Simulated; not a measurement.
# Fe2Rb2S4, PBE +U: a self-consistent calculation at fixed positions

Program: an electronic-structure code (development build), plane waves with its own PAW datasets. The cell is strained, with displaced atoms. It was generated, and needn't be a real material.

## Input

Lengths are in Å, energies in eV and positions fractional. Keys for the starting density, mixing and convergence are left out.

```yaml
crystal:
  lattice:
    - [3.823469, 6.010634, 0.092164]
    - [3.710196, -5.940861, -0.154496]
    - [2.168414, -0.086387, -5.159636]
  atoms:
    - { symbol: Fe, position: [0.020887, 0.019088, 0.73602] }
    - { symbol: Fe, position: [0.009274, 0.97786, 0.249227] }
    - { symbol: Rb, position: [0.379153, 0.640771, 0.773971] }
    - { symbol: Rb, position: [0.651245, 0.346377, 0.247297] }
    - { symbol: S, position: [0.327564, 0.099609, 0.852306] }
    - { symbol: S, position: [0.909577, 0.688132, 0.600466] }
    - { symbol: S, position: [0.70768, 0.900987, 0.124727] }
    - { symbol: S, position: [0.108406, 0.297885, 0.383792] }
kpoints:
  mp_grid: { grid: [3, 3, 4], shift: [0.5, 0.0, 0.0] }
magnetization:
  spin_polarized: true
  magnetic_field: 6.36
scf:
  occupations: { method: fermi_dirac, width: 0.0103 }
hamiltonian:
  pseudopotentials: { kind: paw }
  xc: pbe
  hubbard: { projectors: atomic, sites: [{ species: Fe, l: d, u_eff: 3.47 }] }
basis:
  ecutwfc: 420
```

## Result

- Free energy: -19105.9618 eV per cell, -2388.2452 eV per atom (its zero depends on the PAW datasets)
- Energy extrapolated to zero smearing: -19105.9618 eV per cell
- Valence electrons: 74
- k-points at the start of the run: 19
- Spin: collinear
- Total spin moment of the cell: about 0.0 μB

Electrons near each atom are the smooth valence density's integral over a sphere (radii in Å: Fe 1.40, Rb 1.40, S 1.32). The spheres may overlap, only waves up to 11 Å⁻¹ are summed, and the values aren't ionic charges. The spin moments are the program's own, from other spheres that don't overlap.

| Atom | Electrons | Spin moment, μB |
|---|---|---|
| Fe 1 | 15.49 | 3.34 |
| Fe 2 | 15.49 | -3.35 |
| Rb 3 | 7.45 | 0.00 |
| Rb 4 | 7.45 | 0.00 |
| S 5 | 5.29 | 0.06 |
| S 6 | 5.32 | -0.04 |
| S 7 | 5.29 | -0.06 |
| S 8 | 5.36 | 0.04 |

Long-wave Fourier components of the smooth valence density, as its integral over the cell times exp(-iG·r), in electrons:

| h k l | d, Å | Re | Im |
|---|---|---|---|
| 1 0 0 | 6.075 | 23.8 | -1.88 |
| 1 -1 0 | 5.971 | 30.7 | -3.14 |
| 0 1 0 | 5.901 | 24.7 | -0.23 |
| 0 0 1 | 5.138 | -1.18 | -0.03 |
| 0 1 1 | 4.824 | -2.52 | 0.76 |
| 1 0 1 | 4.764 | 3.74 | -1.51 |
| 1 -1 -1 | 3.977 | 1.32 | 0.81 |
| 1 -1 1 | 3.817 | -4.39 | 1.96 |
| 1 1 1 | 3.605 | 5.61 | -0.20 |
| 2 -1 0 | 3.501 | 30.8 | -6.13 |
| 1 1 0 | 3.459 | 22.7 | -1.89 |
| 1 0 -1 | 3.412 | -17.4 | 1.80 |
| 1 -2 0 | 3.401 | 30.3 | -3.78 |
| 0 1 -1 | 3.329 | 8.84 | 0.82 |

This state isn't known to be the ground state.
